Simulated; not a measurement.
# CdPt2Se4, r2SCAN: a self-consistent calculation at fixed positions

Program: an electronic-structure code (development build), plane waves with its own PAW datasets. The cell is a known structure type with other elements put in, at an estimated volume. It was generated, and needn't be a real material.

## Input

Lengths are in Å, energies in eV and positions fractional. Keys for the starting density, mixing and convergence are left out.

```yaml
crystal:
  lattice:
    - [0.0, 5.68643, 0.0]
    - [5.68643, 0.0, 0.0]
    - [2.843215, 2.843215, -5.631663]
  atoms:
    - { symbol: Cd, position: [0.0, 0.0, 0.0] }
    - { symbol: Pt, position: [0.75, 0.25, 0.5] }
    - { symbol: Se, position: [0.38, 0.39, 0.74] }
    - { symbol: Se, position: [0.61, 0.12, 0.26] }
    - { symbol: Se, position: [0.88, 0.87, 0.74] }
    - { symbol: Se, position: [0.13, 0.62, 0.26] }
    - { symbol: Pt, position: [0.5, 0.5, 0.0] }
kpoints:
  mp_grid: { grid: [4, 4, 3], shift: [0.0, 0.0, 0.5] }
magnetization:
  spin_polarized: false
scf:
  occupations: { method: fermi_dirac, width: 0.0117 }
  lower_state_search: "off"
hamiltonian:
  pseudopotentials: { kind: paw }
  xc: r2scan
basis:
  ecutwfc: 500
```

## Result

- Free energy: -55254.5853 eV per cell, -7893.5122 eV per atom (its zero depends on the PAW datasets)
- Energy extrapolated to zero smearing: -55254.5837 eV per cell
- Valence electrons: 120
- k-points at the start of the run: 26
- Spin: not polarised

Electrons near each atom are the smooth valence density's integral over a sphere (radii in Å: Cd 1.40, Pt 1.40, Se 1.40). The spheres may overlap, only waves up to 11 Å⁻¹ are summed, and the values aren't ionic charges.

| Atom | Electrons |
|---|---|
| Cd 1 | 18.95 |
| Pt 2 | 17.00 |
| Se 3 | 15.05 |
| Se 4 | 15.05 |
| Se 5 | 15.05 |
| Se 6 | 15.05 |
| Pt 7 | 16.99 |

Long-wave Fourier components of the smooth valence density, as its integral over the cell times exp(-iG·r), in electrons:

| h k l | d, Å | Re | Im |
|---|---|---|---|
| 0 0 1 | 5.632 | 14.0 | 0.00 |
| 0 1 0 | 5.076 | 1.00 | -13.6 |
| 0 1 1 | 5.076 | 1.01 | 13.6 |
| 1 0 0 | 5.076 | 1.01 | 13.6 |
| 1 0 1 | 5.076 | 1.01 | -13.6 |
| 1 1 1 | 4.021 | 15.6 | 0.00 |
| 1 -1 0 | 4.021 | 15.6 | 0.00 |
| 1 1 0 | 3.272 | 37.5 | 45.5 |
| 1 1 2 | 3.272 | 37.5 | -45.5 |
| 1 -1 1 | 3.272 | 37.5 | 45.5 |
| 1 -1 -1 | 3.272 | 37.5 | -45.5 |
| 0 1 2 | 3.133 | 3.73 | -12.0 |
| 0 1 -1 | 3.133 | 3.73 | 12.0 |
| 1 0 2 | 3.133 | 3.73 | 12.0 |

This state isn't known to be the ground state.
